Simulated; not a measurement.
# Os4La2, r2SCAN: a self-consistent calculation at fixed positions

Program: an electronic-structure code (development build), plane waves with its own PAW datasets. The cell is a known structure type with other elements put in, at an estimated volume. It was generated, and needn't be a real material.

## Input

Lengths are in Å, energies in eV and positions fractional. Keys for the starting density, mixing and convergence are left out.

```yaml
crystal:
  lattice:
    - [0.0, 3.87756, 3.87756]
    - [3.87756, 0.0, 3.87756]
    - [3.87756, 3.87756, 0.0]
  atoms:
    - { symbol: Os, position: [0.625, 0.625, 0.625] }
    - { symbol: Os, position: [0.125, 0.625, 0.625] }
    - { symbol: Os, position: [0.625, 0.625, 0.125] }
    - { symbol: Os, position: [0.625, 0.125, 0.625] }
    - { symbol: La, position: [0.0, 0.0, 0.0] }
    - { symbol: La, position: [0.25, 0.25, 0.25] }
kpoints:
  mp_grid: { grid: [4, 4, 4], shift: [0.0, 0.0, 0.0] }
magnetization:
  spin_polarized: false
scf:
  occupations: { method: gaussian, width: 0.0197 }
  lower_state_search: "off"
hamiltonian:
  pseudopotentials: { kind: paw }
  xc: r2scan
basis:
  ecutwfc: 500
```

## Result

- Free energy: -58120.0427 eV per cell, -9686.6738 eV per atom (its zero depends on the PAW datasets)
- Energy extrapolated to zero smearing: -58120.0417 eV per cell
- Valence electrons: 86
- k-points at the start of the run: 8
- Spin: not polarised

Electrons near each atom are the smooth valence density's integral over a sphere (radii in Å: Os 1.40, La 1.40). The spheres may overlap, only waves up to 11 Å⁻¹ are summed, and the values aren't ionic charges.

| Atom | Electrons |
|---|---|
| Os 1 | 14.89 |
| Os 2 | 14.89 |
| Os 3 | 14.89 |
| Os 4 | 14.89 |
| La 5 | 8.38 |
| La 6 | 8.38 |

Long-wave Fourier components of the smooth valence density, as its integral over the cell times exp(-iG·r), in electrons:

| h k l | d, Å | Re | Im |
|---|---|---|---|
| 0 0 1 | 4.477 | -10.6 | 10.6 |
| 0 1 0 | 4.477 | -10.6 | 10.6 |
| 1 0 0 | 4.477 | -10.6 | 10.6 |
| 1 1 1 | 4.477 | -10.6 | -10.6 |
| 0 1 -1 | 2.742 | 6.56 | 0.00 |
| 1 0 -1 | 2.742 | 6.56 | 0.00 |
| 1 1 2 | 2.742 | 6.56 | 0.00 |
| 1 2 1 | 2.742 | 6.56 | 0.00 |
| 1 -1 0 | 2.742 | 6.56 | 0.00 |
| 2 1 1 | 2.742 | 6.56 | 0.00 |
| 0 1 2 | 2.338 | 11.7 | 11.7 |
| 0 2 1 | 2.338 | 11.7 | 11.7 |
| 1 0 2 | 2.338 | 11.7 | 11.7 |
| 1 1 -1 | 2.338 | 11.7 | -11.7 |

This state isn't known to be the ground state.
